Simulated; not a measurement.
# Rh3Pa, a composed functional: a self-consistent calculation at fixed positions

Program: an electronic-structure code (development build), plane waves with its own PAW datasets. The cell is strained, with displaced atoms. It was generated, and needn't be a real material.

## Input

Lengths are in Å, energies in eV and positions fractional. Keys for the starting density, mixing and convergence are left out.

```yaml
crystal:
  lattice:
    - [4.017097, 0.022312, -0.009576]
    - [0.022312, 4.078443, 0.00605]
    - [-0.009576, 0.00605, 4.086492]
  atoms:
    - { symbol: Rh, position: [0.972865, 0.525969, 0.442375] }
    - { symbol: Rh, position: [0.468425, 0.962406, 0.45763] }
    - { symbol: Rh, position: [0.482277, 0.537306, 0.090297] }
    - { symbol: Pa, position: [0.963326, 0.966588, 0.969007] }
kpoints:
  mp_grid: { grid: [5, 5, 5], shift: [0.5, 0.0, 0.0] }
magnetization:
  spin_polarized: false
scf:
  occupations: { method: gaussian, width: 0.0666 }
  lower_state_search: "off"
hamiltonian:
  pseudopotentials: { kind: paw }
  xc: { exchange: pbe, correlation: lda }
basis:
  ecutwfc: 420
```

## Result

- Free energy: -33115.4710 eV per cell, -8278.8677 eV per atom (its zero depends on the PAW datasets)
- Energy extrapolated to zero smearing: -33115.4653 eV per cell
- Valence electrons: 64
- k-points at the start of the run: 63
- Spin: not polarised

Electrons near each atom are the smooth valence density's integral over a sphere (radii in Å: Rh 1.40, Pa 1.40). The spheres may overlap, only waves up to 11 Å⁻¹ are summed, and the values aren't ionic charges.

| Atom | Electrons |
|---|---|
| Rh 1 | 16.67 |
| Rh 2 | 16.67 |
| Rh 3 | 16.82 |
| Pa 4 | 10.04 |

Long-wave Fourier components of the smooth valence density, as its integral over the cell times exp(-iG·r), in electrons:

| h k l | d, Å | Re | Im |
|---|---|---|---|
| 0 0 1 | 4.086 | -6.72 | -13.8 |
| 0 1 0 | 4.078 | -5.83 | 9.84 |
| 1 0 0 | 4.017 | -5.92 | -0.16 |
| 0 1 1 | 2.891 | -2.11 | 6.28 |
| 0 1 -1 | 2.882 | -6.84 | -8.13 |
| 1 1 0 | 2.878 | -5.57 | -3.82 |
| 1 0 -1 | 2.872 | -3.58 | -5.01 |
| 1 0 1 | 2.858 | -5.00 | 5.65 |
| 1 -1 0 | 2.846 | -6.04 | 0.55 |
| 1 1 -1 | 2.354 | 26.4 | 2.73 |
| 1 1 1 | 2.351 | 22.9 | 4.69 |
| 1 -1 -1 | 2.341 | 24.0 | 3.40 |
| 1 -1 1 | 2.329 | 25.1 | 5.96 |
| 0 0 2 | 2.043 | 15.6 | 2.43 |

This state isn't known to be the ground state.
